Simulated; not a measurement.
# Eu2O2I2, PBE: a self-consistent calculation at fixed positions

Program: an electronic-structure code (development build), plane waves with its own PAW datasets. The cell is strained, with displaced atoms. It was generated, and needn't be a real material.

## Input

Lengths are in Å, energies in eV and positions fractional. Keys for the starting density, mixing and convergence are left out.

```yaml
crystal:
  lattice:
    - [3.947861, -0.042149, 0.019738]
    - [-0.042149, 4.027294, 0.00955]
    - [0.045407, 0.02197, 9.111049]
  atoms:
    - { symbol: Eu, position: [0.005066, 0.502813, 0.119512] }
    - { symbol: Eu, position: [0.504126, 0.003571, 0.883263] }
    - { symbol: O, position: [0.009424, 0.996366, 0.999823] }
    - { symbol: O, position: [0.497131, 0.50862, 0.994838] }
    - { symbol: I, position: [0.996634, 0.500811, 0.674184] }
    - { symbol: I, position: [0.51146, 0.991931, 0.324797] }
kpoints:
  mp_grid: { grid: [5, 5, 2], shift: [0.5, 0.0, 0.5] }
magnetization:
  spin_polarized: false
scf:
  occupations: { method: fermi_dirac }
  lower_state_search: "off"
hamiltonian:
  pseudopotentials: { kind: paw }
  xc: pbe
basis:
  ecutwfc: 420
```

## Result

- Free energy: -33690.5750 eV per cell, -5615.0958 eV per atom (its zero depends on the PAW datasets)
- Energy extrapolated to zero smearing: -33689.8270 eV per cell
- Valence electrons: 80
- k-points at the start of the run: 25
- Spin: not polarised

Electrons near each atom are the smooth valence density's integral over a sphere (radii in Å: Eu 1.40, O 0.95, I 1.40). The spheres may overlap, only waves up to 11 Å⁻¹ are summed, and the values aren't ionic charges.

| Atom | Electrons |
|---|---|
| Eu 1 | 14.85 |
| Eu 2 | 14.89 |
| O 3 | 5.72 |
| O 4 | 5.72 |
| I 5 | 15.11 |
| I 6 | 15.12 |

Long-wave Fourier components of the smooth valence density, as its integral over the cell times exp(-iG·r), in electrons:

| h k l | d, Å | Re | Im |
|---|---|---|---|
| 0 0 1 | 9.111 | 20.3 | -0.04 |
| 0 0 2 | 4.555 | -2.54 | 0.21 |
| 0 1 0 | 4.027 | -0.01 | 1.04 |
| 1 0 0 | 3.947 | 0.02 | 0.69 |
| 0 1 1 | 3.690 | 1.00 | -6.05 |
| 0 1 -1 | 3.676 | -0.57 | 6.13 |
| 1 0 1 | 3.635 | -0.12 | 4.78 |
| 1 0 -1 | 3.609 | -0.32 | -6.61 |
| 0 0 3 | 3.037 | 17.4 | 0.97 |
| 0 1 2 | 3.024 | 0.25 | 35.5 |
| 0 1 -2 | 3.010 | 0.25 | -35.4 |
| 1 0 2 | 2.998 | -1.20 | -36.7 |
| 1 0 -2 | 2.968 | 0.71 | 34.6 |
| 1 -1 0 | 2.849 | -28.7 | 1.04 |

This state isn't known to be the ground state.
